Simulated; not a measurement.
# Zn4TbCd, PBE: a self-consistent calculation at fixed positions

Program: an electronic-structure code (development build), plane waves with its own PAW datasets. The cell is a known structure type with other elements put in, then strained and with its atoms displaced. It was generated, and needn't be a real material.

## Input

Lengths are in Å, energies in eV and positions fractional. Keys for the starting density, mixing and convergence are left out.

```yaml
crystal:
  lattice:
    - [0.157169, 3.763503, 3.676423]
    - [3.685995, 0.058825, 3.774767]
    - [3.687872, 3.863723, 0.056949]
  atoms:
    - { symbol: Zn, position: [0.609554, 0.661457, 0.622561] }
    - { symbol: Zn, position: [0.124083, 0.61315, 0.647186] }
    - { symbol: Zn, position: [0.595151, 0.696205, 0.125434] }
    - { symbol: Zn, position: [0.56988, 0.131878, 0.659486] }
    - { symbol: Tb, position: [0.285599, 0.224639, 0.253261] }
    - { symbol: Cd, position: [0.027418, 0.996727, 0.97289] }
kpoints:
  mp_grid: { grid: [4, 4, 4], shift: [0.5, 0.5, 0.0] }
magnetization:
  spin_polarized: false
scf:
  occupations: { method: fermi_dirac }
  lower_state_search: "off"
hamiltonian:
  pseudopotentials: { kind: paw }
  xc: pbe
basis:
  ecutwfc: 420
```

## Result

- Free energy: -31469.3726 eV per cell, -5244.8954 eV per atom (its zero depends on the PAW datasets)
- Energy extrapolated to zero smearing: -31468.9565 eV per cell
- Valence electrons: 87
- k-points at the start of the run: 32
- Spin: not polarised

Electrons near each atom are the smooth valence density's integral over a sphere (radii in Å: Zn 1.40, Tb 1.40, Cd 1.40). The spheres may overlap, only waves up to 11 Å⁻¹ are summed, and the values aren't ionic charges.

| Atom | Electrons |
|---|---|
| Zn 1 | 11.49 |
| Zn 2 | 11.49 |
| Zn 3 | 11.57 |
| Zn 4 | 11.55 |
| Tb 5 | 17.06 |
| Cd 6 | 18.87 |

Long-wave Fourier components of the smooth valence density, as its integral over the cell times exp(-iG·r), in electrons:

| h k l | d, Å | Re | Im |
|---|---|---|---|
| 1 1 1 | 4.373 | 2.87 | 1.86 |
| 0 1 0 | 4.280 | 9.23 | 2.93 |
| 0 0 1 | 4.279 | 4.24 | 4.37 |
| 1 0 0 | 4.127 | -5.02 | -7.64 |
| 1 0 1 | 3.781 | 4.01 | 3.19 |
| 1 1 0 | 3.694 | -5.57 | -1.48 |
| 0 1 1 | 3.603 | 5.54 | -0.06 |
| 1 1 2 | 2.667 | 22.6 | 1.51 |
| 0 1 -1 | 2.659 | 23.0 | 1.85 |
| 1 2 1 | 2.637 | 21.2 | -1.39 |
| 2 1 1 | 2.626 | 21.3 | -1.78 |
| 1 -1 0 | 2.554 | 19.7 | -1.48 |
| 1 0 -1 | 2.526 | 20.0 | -3.85 |
| 2 1 2 | 2.295 | 15.4 | -20.9 |

This state isn't known to be the ground state.
